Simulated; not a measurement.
# Pt3SAl2, a composed functional: a self-consistent calculation at fixed positions

Program: an electronic-structure code (development build), plane waves with its own PAW datasets. The cell is a known structure type with other elements put in, at an estimated volume. It was generated, and needn't be a real material.

## Input

Lengths are in Å, energies in eV and positions fractional. Keys for the starting density, mixing and convergence are left out.

```yaml
crystal:
  lattice:
    - [5.402499, 0.0, 0.0]
    - [-2.701249, 4.678703, 0.0]
    - [0.0, 0.0, 3.822696]
  atoms:
    - { symbol: Pt, position: [0.5, 0.0, 0.5] }
    - { symbol: Pt, position: [0.5, 0.5, 0.5] }
    - { symbol: Pt, position: [0.0, 0.5, 0.5] }
    - { symbol: S, position: [0.0, 0.0, 0.0] }
    - { symbol: Al, position: [0.3333, 0.6667, 0.0] }
    - { symbol: Al, position: [0.6666, 0.3333, 0.0] }
kpoints:
  mp_grid: { grid: [4, 4, 5], shift: [0.0, 0.0, 0.5] }
magnetization:
  spin_polarized: false
scf:
  occupations: { method: cold, width: 0.0145 }
  lower_state_search: "off"
hamiltonian:
  pseudopotentials: { kind: paw }
  xc: { exchange: r2scan, correlation: pbe }
basis:
  ecutwfc: 500
```

## Result

- Free energy: -39591.9318 eV per cell, -6598.6553 eV per atom (its zero depends on the PAW datasets)
- Energy extrapolated to zero smearing: -39591.9313 eV per cell
- Valence electrons: 66
- k-points at the start of the run: 21
- Spin: not polarised

Electrons near each atom are the smooth valence density's integral over a sphere (radii in Å: Pt 1.40, S 1.32, Al 1.40). The spheres may overlap, only waves up to 11 Å⁻¹ are summed, and the values aren't ionic charges.

| Atom | Electrons |
|---|---|
| Pt 1 | 17.32 |
| Pt 2 | 17.32 |
| Pt 3 | 17.32 |
| S 4 | 4.98 |
| Al 5 | 2.69 |
| Al 6 | 2.69 |

Long-wave Fourier components of the smooth valence density, as its integral over the cell times exp(-iG·r), in electrons:

| h k l | d, Å | Re | Im |
|---|---|---|---|
| 0 1 0 | 4.679 | -11.6 | 0.00 |
| 1 -1 0 | 4.679 | -11.6 | 0.00 |
| 1 0 0 | 4.679 | -11.6 | 0.00 |
| 0 0 1 | 3.823 | -33.7 | 0.00 |
| 0 1 1 | 2.960 | 12.8 | 0.00 |
| 0 1 -1 | 2.960 | 12.8 | 0.00 |
| 1 0 1 | 2.960 | 12.8 | 0.00 |
| 1 0 -1 | 2.960 | 12.8 | 0.00 |
| 1 -1 1 | 2.960 | 12.8 | 0.00 |
| 1 -1 -1 | 2.960 | 12.8 | 0.00 |
| 1 1 0 | 2.701 | -7.17 | 0.00 |
| 1 -2 0 | 2.701 | -7.17 | 0.00 |
| 2 -1 0 | 2.701 | -7.17 | 0.00 |
| 0 2 0 | 2.339 | 26.0 | 0.00 |

This state isn't known to be the ground state.
